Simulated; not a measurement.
# Br2Pd, a composed functional: a self-consistent calculation at fixed positions

Program: an electronic-structure code (development build), plane waves with its own PAW datasets. The system is an isolated atom, molecule or cluster in a periodic box.

## Input

Lengths are in Å, energies in eV and positions fractional. Keys for the starting density, mixing and convergence are left out.

```yaml
crystal:
  lattice:
    - [17.98168, 0.0, 0.0]
    - [0.0, 17.98168, 0.0]
    - [0.0, 0.0, 17.98168]
  atoms:
    - { symbol: Br, position: [0.5, 0.5, 0.5] }
    - { symbol: Pd, position: [0.590955654, 0.590955654, 0.5], spin: 1 }
    - { symbol: Br, position: [0.681911309, 0.5, 0.5] }
kpoints:
  mp_grid: { grid: [1, 1, 1], shift: [0.0, 0.0, 0.0] }
magnetization:
  spin_polarized: true
scf:
  occupations: { method: fermi_dirac, width: 0.0486 }
hamiltonian:
  pseudopotentials: { kind: paw }
  xc: { exchange: r2scan, correlation: pbesol }
basis:
  ecutwfc: 500
```

## Result

- Free energy: -12590.6540 eV per cell, -4196.8847 eV per atom (its zero depends on the PAW datasets)
- Energy extrapolated to zero smearing: -12590.6540 eV per cell
- Valence electrons: 32
- k-points at the start of the run: 1
- Spin: collinear, with every site's spin moment under 0.01 μB

Electrons near each atom are the smooth valence density's integral over a sphere (radii in Å: Br 1.40, Pd 1.40). The spheres may overlap, only waves up to 11 Å⁻¹ are summed, and the values aren't ionic charges.

| Atom | Electrons |
|---|---|
| Br 1 | 6.10 |
| Pd 2 | 17.18 |
| Br 3 | 6.10 |

Long-wave Fourier components of the smooth valence density, as its integral over the cell times exp(-iG·r), in electrons:

| h k l | d, Å | Re | Im |
|---|---|---|---|
| 0 0 1 | 17.982 | -31.4 | 0.00 |
| 0 1 0 | 17.982 | -28.7 | 9.41 |
| 1 0 0 | 17.982 | -24.6 | 15.8 |
| 0 1 1 | 12.715 | 28.1 | -9.28 |
| 0 1 -1 | 12.715 | 28.1 | -9.28 |
| 1 0 1 | 12.715 | 24.1 | -15.5 |
| 1 0 -1 | 12.715 | 24.1 | -15.5 |
| 1 1 0 | 12.715 | 16.8 | -21.8 |
| 1 -1 0 | 12.715 | 26.9 | -6.27 |
| 1 1 1 | 10.382 | -16.5 | 21.5 |
| 1 1 -1 | 10.382 | -16.5 | 21.5 |
| 1 -1 1 | 10.382 | -26.4 | 6.10 |
| 1 -1 -1 | 10.382 | -26.4 | 6.10 |
| 0 0 2 | 8.991 | 29.6 | 0.00 |

This state isn't known to be the ground state.
